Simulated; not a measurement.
# Br6F2, a composed functional: a self-consistent calculation at fixed positions

Program: an electronic-structure code (development build), plane waves with its own PAW datasets. The cell is a known structure type with other elements put in, then strained and with its atoms displaced. It was generated, and needn't be a real material.

## Input

Lengths are in Å, energies in eV and positions fractional. Keys for the starting density, mixing and convergence are left out.

```yaml
crystal:
  lattice:
    - [6.466134, 0.062802, 0.044624]
    - [-3.178679, 5.636892, -0.049388]
    - [0.041185, -0.028855, 5.856808]
  atoms:
    - { symbol: Br, position: [0.305209, 0.987259, 0.257821] }
    - { symbol: Br, position: [0.307447, 0.304756, 0.753465] }
    - { symbol: Br, position: [0.997415, 0.299087, 0.257708] }
    - { symbol: Br, position: [0.694737, 0.000609, 0.750042] }
    - { symbol: Br, position: [0.702756, 0.691807, 0.24681] }
    - { symbol: Br, position: [0.012619, 0.685932, 0.745829] }
    - { symbol: F, position: [0.003403, 0.990963, 0.994077] }
    - { symbol: F, position: [0.994101, 0.988722, 0.493118] }
kpoints:
  mp_grid: { grid: [3, 3, 3], shift: [0.0, 0.0, 0.0] }
magnetization:
  spin_polarized: false
scf:
  occupations: { method: gaussian, width: 0.0106 }
  lower_state_search: "off"
hamiltonian:
  pseudopotentials: { kind: paw }
  xc: { exchange: b88, correlation: lda }
basis:
  ecutwfc: 420
```

## Result

- Free energy: -18634.8900 eV per cell, -2329.3612 eV per atom (its zero depends on the PAW datasets)
- Energy extrapolated to zero smearing: -18634.8892 eV per cell
- Valence electrons: 56
- k-points at the start of the run: 14
- Spin: not polarised

Electrons near each atom are the smooth valence density's integral over a sphere (radii in Å: Br 1.40, F 0.96). The spheres may overlap, only waves up to 11 Å⁻¹ are summed, and the values aren't ionic charges.

| Atom | Electrons |
|---|---|
| Br 1 | 5.75 |
| Br 2 | 5.75 |
| Br 3 | 5.75 |
| Br 4 | 5.75 |
| Br 5 | 5.75 |
| Br 6 | 5.75 |
| F 7 | 6.53 |
| F 8 | 6.54 |

Long-wave Fourier components of the smooth valence density, as its integral over the cell times exp(-iG·r), in electrons:

| h k l | d, Å | Re | Im |
|---|---|---|---|
| 0 0 1 | 5.856 | -0.44 | -0.01 |
| 0 1 0 | 5.667 | 16.1 | 1.01 |
| 1 0 0 | 5.663 | 16.5 | -0.13 |
| 1 -1 0 | 5.569 | 15.3 | -0.69 |
| 0 1 -1 | 4.093 | -0.53 | 0.29 |
| 1 0 1 | 4.086 | 0.18 | -0.46 |
| 1 -1 1 | 4.070 | 0.12 | -0.50 |
| 1 0 -1 | 4.056 | -0.74 | 0.15 |
| 0 1 1 | 4.053 | 0.21 | -0.32 |
| 1 -1 -1 | 4.002 | 0.65 | 0.15 |
| 1 1 0 | 3.290 | 2.21 | 0.79 |
| 1 -2 0 | 3.235 | 1.51 | -0.40 |
| 2 -1 0 | 3.232 | 1.78 | 0.06 |
| 0 0 2 | 2.928 | -5.24 | 1.24 |

This state isn't known to be the ground state.
